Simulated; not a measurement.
# Cs4Ge2S8, a composed functional: a self-consistent calculation at fixed positions

Program: an electronic-structure code (development build), plane waves with its own PAW datasets. The cell is a known structure type with other elements put in, at an estimated volume, with no exact symmetry. It was generated, and needn't be a real material.

## Input

Lengths are in Å, energies in eV and positions fractional. Keys for the starting density, mixing and convergence are left out.

```yaml
crystal:
  lattice:
    - [-0.01950943, 7.16883072, 0.09247575]
    - [7.58141407, -3.6039152, 0.04458173]
    - [-2.26644817, 3.48587767, -7.89975349]
  atoms:
    - { symbol: Cs, position: [0.162926, 0.042041, 0.710418] }
    - { symbol: Cs, position: [0.843233, 0.959705, 0.277635] }
    - { symbol: Cs, position: [0.415382, 0.67608, 0.841317] }
    - { symbol: Cs, position: [0.596152, 0.334099, 0.159227] }
    - { symbol: Ge, position: [0.169642, 0.621083, 0.313001] }
    - { symbol: Ge, position: [0.831966, 0.361656, 0.693145] }
    - { symbol: S, position: [0.312544, 0.89689, 0.267337] }
    - { symbol: S, position: [0.701108, 0.092583, 0.722656] }
    - { symbol: S, position: [0.127935, 0.352516, 0.11916] }
    - { symbol: S, position: [0.874594, 0.642763, 0.889709] }
    - { symbol: S, position: [0.29607, 0.63451, 0.467487] }
    - { symbol: S, position: [0.157675, 0.371327, 0.53437] }
    - { symbol: S, position: [0.670264, 0.367074, 0.536981] }
    - { symbol: S, position: [0.815986, 0.623201, 0.463761] }
kpoints:
  mp_grid: { grid: [3, 3, 3], shift: [0.5, 0.5, 0.0] }
magnetization:
  spin_polarized: false
scf:
  occupations: { method: fermi_dirac }
  lower_state_search: "off"
hamiltonian:
  pseudopotentials: { kind: paw }
  xc:
    exchange: { pbe: { weight: 1.0, kappa: 0.83, mu: 0.172 } }
    correlation: { pbe: { weight: 1.0, beta: 0.0658 } }
basis:
  ecutwfc: 420
```

## Result

- Free energy: -38196.9100 eV per cell, -2728.3507 eV per atom (its zero depends on the PAW datasets)
- Energy extrapolated to zero smearing: -38196.9093 eV per cell
- Valence electrons: 112
- k-points at the start of the run: 14
- Spin: not polarised

Electrons near each atom are the smooth valence density's integral over a sphere (radii in Å: Cs 1.40, Ge 1.40, S 1.32). The spheres may overlap, only waves up to 11 Å⁻¹ are summed, and the values aren't ionic charges.

| Atom | Electrons |
|---|---|
| Cs 1 | 6.70 |
| Cs 2 | 6.69 |
| Cs 3 | 6.70 |
| Cs 4 | 6.70 |
| Ge 5 | 13.87 |
| Ge 6 | 13.57 |
| S 7 | 5.27 |
| S 8 | 5.36 |
| S 9 | 5.32 |
| S 10 | 5.26 |
| S 11 | 5.76 |
| S 12 | 5.35 |
| S 13 | 5.43 |
| S 14 | 5.31 |

Long-wave Fourier components of the smooth valence density, as its integral over the cell times exp(-iG·r), in electrons:

| h k l | d, Å | Re | Im |
|---|---|---|---|
| 0 0 1 | 7.916 | -18.7 | -0.16 |
| 0 1 0 | 7.258 | -22.8 | -0.69 |
| 0 1 -1 | 6.322 | -6.50 | -0.56 |
| 1 0 0 | 6.262 | 12.7 | 0.32 |
| 1 -1 1 | 6.208 | 13.9 | -0.80 |
| 1 -1 0 | 5.775 | -23.3 | 1.55 |
| 1 0 1 | 5.645 | -24.2 | 0.73 |
| 0 1 1 | 4.722 | 20.1 | 1.55 |
| 1 0 -1 | 4.405 | 11.1 | 0.77 |
| 1 -1 2 | 4.310 | 8.86 | -2.62 |
| 1 -2 1 | 4.135 | 8.19 | -0.24 |
| 1 1 0 | 4.118 | 12.1 | -0.41 |
| 0 1 -2 | 3.985 | 19.8 | 2.80 |
| 0 0 2 | 3.958 | -21.2 | -0.61 |

This state isn't known to be the ground state.
